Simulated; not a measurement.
# B8Sr4, PBE: a self-consistent calculation at fixed positions

Program: an electronic-structure code (development build), plane waves with its own PAW datasets. The cell is a known structure type with other elements put in, at an estimated volume. It was generated, and needn't be a real material.

## Input

Lengths are in Å, energies in eV and positions fractional. Keys for the starting density, mixing and convergence are left out.

```yaml
crystal:
  lattice:
    - [5.854944, 0.0, 0.0]
    - [0.0, 5.854944, 0.0]
    - [0.0, 0.0, 5.854944]
  atoms:
    - { symbol: B, position: [0.423, 0.423, 0.423] }
    - { symbol: B, position: [0.327, 0.673, 0.173] }
    - { symbol: B, position: [0.077, 0.577, 0.923] }
    - { symbol: B, position: [0.173, 0.327, 0.673] }
    - { symbol: B, position: [0.923, 0.077, 0.577] }
    - { symbol: B, position: [0.827, 0.827, 0.827] }
    - { symbol: B, position: [0.577, 0.923, 0.077] }
    - { symbol: B, position: [0.673, 0.173, 0.327] }
    - { symbol: Sr, position: [0.125, 0.125, 0.125] }
    - { symbol: Sr, position: [0.625, 0.375, 0.875] }
    - { symbol: Sr, position: [0.375, 0.875, 0.625] }
    - { symbol: Sr, position: [0.875, 0.625, 0.375] }
kpoints:
  mp_grid: { grid: [3, 3, 3], shift: [0.5, 0.5, 0.5] }
magnetization:
  spin_polarized: false
scf:
  occupations: { method: gaussian, width: 0.1738 }
  lower_state_search: "off"
hamiltonian:
  pseudopotentials: { kind: paw }
  xc: pbe
basis:
  ecutwfc: 420
```

## Result

- Free energy: -15416.4574 eV per cell, -1284.7048 eV per atom (its zero depends on the PAW datasets)
- Energy extrapolated to zero smearing: -15416.3987 eV per cell
- Valence electrons: 64
- k-points at the start of the run: 4
- Spin: not polarised

Electrons near each atom are the smooth valence density's integral over a sphere (radii in Å: B 1.15, Sr 1.40). The spheres may overlap, only waves up to 11 Å⁻¹ are summed, and the values aren't ionic charges.

| Atom | Electrons |
|---|---|
| B 1 | 2.41 |
| B 2 | 2.41 |
| B 3 | 2.41 |
| B 4 | 2.41 |
| B 5 | 2.41 |
| B 6 | 2.41 |
| B 7 | 2.41 |
| B 8 | 2.41 |
| Sr 9 | 8.15 |
| Sr 10 | 8.15 |
| Sr 11 | 8.15 |
| Sr 12 | 8.15 |

Long-wave Fourier components of the smooth valence density, as its integral over the cell times exp(-iG·r), in electrons:

| h k l | d, Å | Re | Im |
|---|---|---|---|
| 0 1 1 | 4.140 | 0.00 | -6.17 |
| 0 1 -1 | 4.140 | 0.00 | -6.17 |
| 1 0 1 | 4.140 | 0.00 | -6.17 |
| 1 0 -1 | 4.140 | 0.00 | 6.17 |
| 1 1 0 | 4.140 | 0.00 | -6.17 |
| 1 -1 0 | 4.140 | 0.00 | -6.17 |
| 1 1 1 | 3.380 | 3.55 | 3.55 |
| 1 1 -1 | 3.380 | 3.55 | -3.55 |
| 1 -1 1 | 3.380 | 3.55 | -3.55 |
| 1 -1 -1 | 3.380 | 3.55 | 3.55 |
| 0 1 2 | 2.618 | 0.00 | -12.4 |
| 0 1 -2 | 2.618 | 0.00 | 12.4 |
| 0 2 1 | 2.618 | -12.4 | 0.00 |
| 0 2 -1 | 2.618 | 12.4 | 0.00 |

This state isn't known to be the ground state.
